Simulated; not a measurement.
# RhTa, PBE0 with spin-orbit coupling: a self-consistent calculation at fixed positions

Program: an electronic-structure code (development build), plane waves with its own PAW datasets. The cell is a known structure type with other elements put in, at an estimated volume. It was generated, and needn't be a real material.

## Input

Lengths are in Å, energies in eV and positions fractional. Keys for the starting density, mixing and convergence are left out.

```yaml
crystal:
  lattice:
    - [3.167118, 0.0, 0.0]
    - [0.0, 3.167118, 0.0]
    - [0.0, 0.0, 3.167118]
  atoms:
    - { symbol: Rh, position: [0.5, 0.5, 0.5] }
    - { symbol: Ta, position: [0.0, 0.0, 0.0] }
kpoints:
  mp_grid: { grid: [3, 3, 3], shift: [0, 0, 0] }
magnetization:
  noncollinear: true
  spin_orbit: true
scf:
  occupations: { method: cold, width: 0.0411 }
hamiltonian:
  pseudopotentials: { kind: paw_fr }
  xc: pbe0
basis:
  ecutwfc: 420
```

## Result

The hybrid ran on the mesh above. Its free energy and density were then corrected to a 6×6×6 mesh, by adding the change that a PBE run showed between the two meshes.

- Free energy: -16339.2211 eV per cell, -8169.6105 eV per atom (its zero depends on the PAW datasets)
- Valence electrons: 30
- Spin: spinor wavefunctions, with every site's spin moment under 0.01 μB

Electrons near each atom are the smooth valence density's integral over a sphere (radii in Å: Rh 1.40, Ta 1.40). The spheres may overlap, only waves up to 11 Å⁻¹ are summed, and the values aren't ionic charges.

| Atom | Electrons |
|---|---|
| Rh 1 | 16.58 |
| Ta 2 | 11.18 |

Long-wave Fourier components of the smooth valence density, as the integral over the cell of the density times exp(-iG·r), in electrons:

| h k l | d, Å | Re | Im |
|---|---|---|---|
| 0 0 1 | 3.167 | -4.31 | 0.00 |
| 0 1 0 | 3.167 | -4.31 | 0.00 |
| 1 0 0 | 3.167 | -4.31 | 0.00 |
| 0 1 1 | 2.240 | 12.0 | 0.00 |
| 0 1 -1 | 2.240 | 12.0 | 0.00 |
| 1 0 1 | 2.240 | 12.0 | 0.00 |
| 1 0 -1 | 2.240 | 12.0 | 0.00 |
| 1 1 0 | 2.240 | 12.0 | 0.00 |
| 1 -1 0 | 2.240 | 12.0 | 0.00 |
| 1 1 1 | 1.829 | -2.83 | 0.00 |
| 1 1 -1 | 1.829 | -2.83 | 0.00 |
| 1 -1 1 | 1.829 | -2.83 | 0.00 |
| 1 -1 -1 | 1.829 | -2.84 | 0.00 |
| 0 0 2 | 1.584 | 6.17 | 0.00 |

A later search on this cell and these settings reached a lower state, so the state above isn't the ground state.
